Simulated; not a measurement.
# F10K4Sb2, r2SCAN: a self-consistent calculation at fixed positions

Program: an electronic-structure code (development build), plane waves with its own PAW datasets. The cell is disordered. It was generated, and needn't be a real material.

## Input

Lengths are in Å, energies in eV and positions fractional. Keys for the starting density, mixing and convergence are left out.

```yaml
crystal:
  lattice:
    - [7.1992, -0.396518, -0.058776]
    - [-0.191859, 6.818241, 0.003108]
    - [0.110078, -0.85305, 6.360846]
  atoms:
    - { symbol: F, position: [0.504013, 0.861185, 0.568909] }
    - { symbol: F, position: [0.08662, 0.543205, 0.747686] }
    - { symbol: F, position: [0.722241, 0.621003, 0.055557] }
    - { symbol: F, position: [0.824631, 0.242178, 0.033619] }
    - { symbol: F, position: [0.013049, 0.422244, 0.133616] }
    - { symbol: F, position: [0.296267, 0.276782, 0.647528] }
    - { symbol: F, position: [0.761852, 0.899374, 0.03648] }
    - { symbol: F, position: [0.214547, 0.798602, 0.221235] }
    - { symbol: K, position: [0.972956, 0.119724, 0.385763] }
    - { symbol: K, position: [0.478003, 0.127593, 0.278044] }
    - { symbol: K, position: [0.790013, 0.612278, 0.481834] }
    - { symbol: K, position: [0.138626, 0.951469, 0.852305] }
    - { symbol: Sb, position: [0.584651, 0.214957, 0.786644] }
    - { symbol: Sb, position: [0.426123, 0.599571, 0.800255] }
    - { symbol: F, position: [0.506392, 0.479718, 0.106424] }
    - { symbol: F, position: [0.226937, 0.479397, 0.515198] }
kpoints:
  mp_grid: { grid: [3, 3, 3], shift: [0.0, 0.5, 0.5] }
magnetization:
  spin_polarized: false
scf:
  occupations: { method: fermi_dirac }
  lower_state_search: "off"
hamiltonian:
  pseudopotentials: { kind: paw }
  xc: r2scan
basis:
  ecutwfc: 500
```

## Result

- Free energy: -27258.5098 eV per cell, -1703.6569 eV per atom (its zero depends on the PAW datasets)
- Energy extrapolated to zero smearing: -27258.3175 eV per cell
- Valence electrons: 136
- k-points at the start of the run: 14
- Spin: not polarised

Electrons near each atom are the smooth valence density's integral over a sphere (radii in Å: F 0.96, K 1.40, Sb 1.40). The spheres may overlap, only waves up to 11 Å⁻¹ are summed, and the values aren't ionic charges.

| Atom | Electrons |
|---|---|
| F 1 | 6.65 |
| F 2 | 6.62 |
| F 3 | 6.56 |
| F 4 | 6.59 |
| F 5 | 6.54 |
| F 6 | 6.69 |
| F 7 | 6.58 |
| F 8 | 6.63 |
| K 9 | 7.80 |
| K 10 | 7.83 |
| K 11 | 7.81 |
| K 12 | 7.82 |
| Sb 13 | 12.81 |
| Sb 14 | 12.63 |
| F 15 | 6.63 |
| F 16 | 6.64 |

Long-wave Fourier components of the smooth valence density, as the integral over the cell of the density times exp(-iG·r), in electrons:

| h k l | d, Å | Re | Im |
|---|---|---|---|
| 1 0 0 | 7.185 | -14.3 | -1.53 |
| 0 1 0 | 6.738 | -15.1 | -4.53 |
| 0 0 1 | 6.362 | 10.6 | 11.7 |
| 1 -1 0 | 5.128 | -2.18 | 4.93 |
| 0 1 -1 | 4.964 | -3.43 | 8.93 |
| 1 0 1 | 4.776 | 10.4 | 0.72 |
| 1 0 -1 | 4.750 | -11.2 | 31.1 |
| 1 1 0 | 4.726 | 4.91 | 6.00 |
| 0 1 1 | 4.348 | -0.18 | -6.63 |
| 1 -1 1 | 4.213 | -3.36 | -3.17 |
| 1 1 -1 | 3.967 | 31.6 | -5.00 |
| 1 -1 -1 | 3.803 | 3.36 | -6.20 |
| 1 1 1 | 3.642 | 6.04 | 1.63 |
| 2 0 0 | 3.593 | 5.35 | -4.77 |

This state isn't known to be the ground state.
